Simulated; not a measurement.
# Sn6Ti10, a composed functional: a self-consistent calculation at fixed positions

Program: an electronic-structure code (development build), plane waves with its own PAW datasets. The cell is a slab in vacuum. It was generated, and needn't be a real material.

## Input

Lengths are in Å, energies in eV and positions fractional. Keys for the starting density, mixing and convergence are left out.

```yaml
crystal:
  lattice:
    - [10.004606, 0.0, 0.0]
    - [-3.369584, -7.391234, 0.0]
    - [0.0, 0.0, 21.06582591]
  atoms:
    - { symbol: Sn, position: [0.171528, 0.693752, 0.47323641] }
    - { symbol: Sn, position: [0.702747, 0.654745, 0.44070237] }
    - { symbol: Sn, position: [0.857554, 0.119149, 0.54271658] }
    - { symbol: Sn, position: [0.300645, 0.54485, 0.57610268] }
    - { symbol: Sn, position: [0.774506, 0.617224, 0.58856278] }
    - { symbol: Sn, position: [0.559946, 0.090084, 0.50639099] }
    - { symbol: Ti, position: [0.820106, 0.431096, 0.49772745] }
    - { symbol: Ti, position: [0.429734, 0.749463, 0.43512516] }
    - { symbol: Ti, position: [0.621558, 0.795289, 0.53513411] }
    - { symbol: Ti, position: [0.022343, 0.492762, 0.59650288] }
    - { symbol: Ti, position: [0.126174, 0.321273, 0.45690947] }
    - { symbol: Ti, position: [0.469749, 0.316202, 0.52147437] }
    - { symbol: Ti, position: [0.23192, 0.971227, 0.42866327] }
    - { symbol: Ti, position: [0.315371, 0.912252, 0.56488112] }
    - { symbol: Ti, position: [0.96796, 0.839492, 0.52185522] }
    - { symbol: Ti, position: [0.774718, 4.7e-05, 0.40349712] }
kpoints:
  mp_grid: { grid: [2, 3, 1], shift: [0.5, 0.0, 0.0] }
magnetization:
  spin_polarized: false
scf:
  occupations: { method: fermi_dirac }
  lower_state_search: "off"
hamiltonian:
  pseudopotentials: { kind: paw }
  xc: { exchange: { rpw86: 0.44, rpbe: 0.56 }, correlation: pbe }
efield:
  axis: 3
  dipole_correction: true
basis:
  ecutwfc: 420
```

## Result

- Free energy: -61402.2521 eV per cell, -3837.6408 eV per atom (its zero depends on the PAW datasets)
- Energy extrapolated to zero smearing: -61401.7064 eV per cell
- Valence electrons: 204
- k-points at the start of the run: 3
- Spin: not polarised

Electrons near each atom are the smooth valence density's integral over a sphere (radii in Å: Sn 1.40, Ti 1.40). The spheres may overlap, only waves up to 11 Å⁻¹ are summed, and the values aren't ionic charges.

| Atom | Electrons |
|---|---|
| Sn 1 | 12.74 |
| Sn 2 | 12.41 |
| Sn 3 | 12.37 |
| Sn 4 | 12.30 |
| Sn 5 | 12.48 |
| Sn 6 | 12.61 |
| Ti 7 | 10.80 |
| Ti 8 | 10.70 |
| Ti 9 | 10.91 |
| Ti 10 | 10.64 |
| Ti 11 | 10.42 |
| Ti 12 | 10.67 |
| Ti 13 | 10.81 |
| Ti 14 | 10.75 |
| Ti 15 | 10.75 |
| Ti 16 | 10.51 |

Long-wave Fourier components of the smooth valence density, as its integral over the cell times exp(-iG·r), in electrons:

| h k l | d, Å | Re | Im |
|---|---|---|---|
| 0 0 1 | 21.066 | -188 | 7.90 |
| 0 0 2 | 10.533 | 145 | -13.2 |
| 1 0 0 | 9.103 | 0.24 | 9.91 |
| 1 0 1 | 8.356 | 0.34 | -4.62 |
| 1 0 -1 | 8.356 | 1.53 | -13.2 |
| 1 -1 0 | 7.445 | -15.4 | 8.26 |
| 0 1 0 | 7.391 | -3.45 | 32.4 |
| 0 0 3 | 7.022 | -89.2 | 14.4 |
| 1 -1 1 | 7.019 | 18.7 | -11.6 |
| 1 -1 -1 | 7.019 | 10.5 | -1.00 |
| 0 1 1 | 6.974 | 2.58 | -43.4 |
| 0 1 -1 | 6.974 | 1.52 | -13.4 |
| 1 0 2 | 6.887 | -1.44 | 0.29 |
| 1 0 -2 | 6.887 | -6.13 | 12.8 |

This state isn't known to be the ground state.
